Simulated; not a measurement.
# GdB2Co2, r2SCAN: a self-consistent calculation at fixed positions

Program: an electronic-structure code (development build), plane waves with its own PAW datasets. The cell is a known structure type with other elements put in, at an estimated volume. It was generated, and needn't be a real material.

## Input

Lengths are in Å, energies in eV and positions fractional. Keys for the starting density, mixing and convergence are left out.

```yaml
crystal:
  lattice:
    - [0.0, 3.66034571, 0.0]
    - [3.66034571, 0.0, 0.0]
    - [1.83017286, 1.83017286, -4.59137455]
  atoms:
    - { symbol: Gd, position: [0.0, 0.0, 0.0] }
    - { symbol: B, position: [0.38, 0.38, 0.24] }
    - { symbol: B, position: [0.62, 0.62, 0.76] }
    - { symbol: Co, position: [0.75, 0.25, 0.5] }
    - { symbol: Co, position: [0.25, 0.75, 0.5] }
kpoints:
  mp_grid: { grid: [5, 5, 4], shift: [0.5, 0.5, 0.5] }
magnetization:
  spin_polarized: false
scf:
  occupations: { method: fermi_dirac }
  lower_state_search: standard
hamiltonian:
  pseudopotentials: { kind: paw }
  xc: r2scan
basis:
  ecutwfc: 500
```

## Result

- Free energy: -19915.6997 eV per cell, -3983.1399 eV per atom (its zero depends on the PAW datasets)
- Energy extrapolated to zero smearing: -19915.5943 eV per cell
- Valence electrons: 58
- k-points at the start of the run: 30
- Spin: not polarised

Electrons near each atom are the smooth valence density's integral over a sphere (radii in Å: Gd 1.40, B 1.15, Co 1.39). The spheres may overlap, only waves up to 11 Å⁻¹ are summed, and the values aren't ionic charges.

| Atom | Electrons |
|---|---|
| Gd 1 | 15.88 |
| B 2 | 2.72 |
| B 3 | 2.72 |
| Co 4 | 17.07 |
| Co 5 | 17.07 |

Long-wave Fourier components of the smooth valence density, as its integral over the cell times exp(-iG·r), in electrons:

| h k l | d, Å | Re | Im |
|---|---|---|---|
| 0 0 1 | 4.591 | -15.5 | 0.00 |
| 0 1 0 | 3.400 | 9.24 | 0.00 |
| 0 1 1 | 3.400 | 9.24 | 0.00 |
| 1 0 0 | 3.400 | 9.24 | 0.00 |
| 1 0 1 | 3.400 | 9.24 | 0.00 |
| 1 1 1 | 2.588 | -12.0 | 0.00 |
| 1 -1 0 | 2.588 | -12.0 | 0.00 |
| 0 1 2 | 2.348 | 9.22 | 0.00 |
| 0 1 -1 | 2.348 | 9.23 | 0.00 |
| 1 0 2 | 2.348 | 9.22 | 0.00 |
| 1 0 -1 | 2.348 | 9.23 | 0.00 |
| 0 0 2 | 2.296 | 27.6 | 0.00 |
| 1 1 0 | 2.255 | 28.9 | 0.00 |
| 1 1 2 | 2.255 | 28.9 | 0.00 |

This state isn't known to be the ground state.
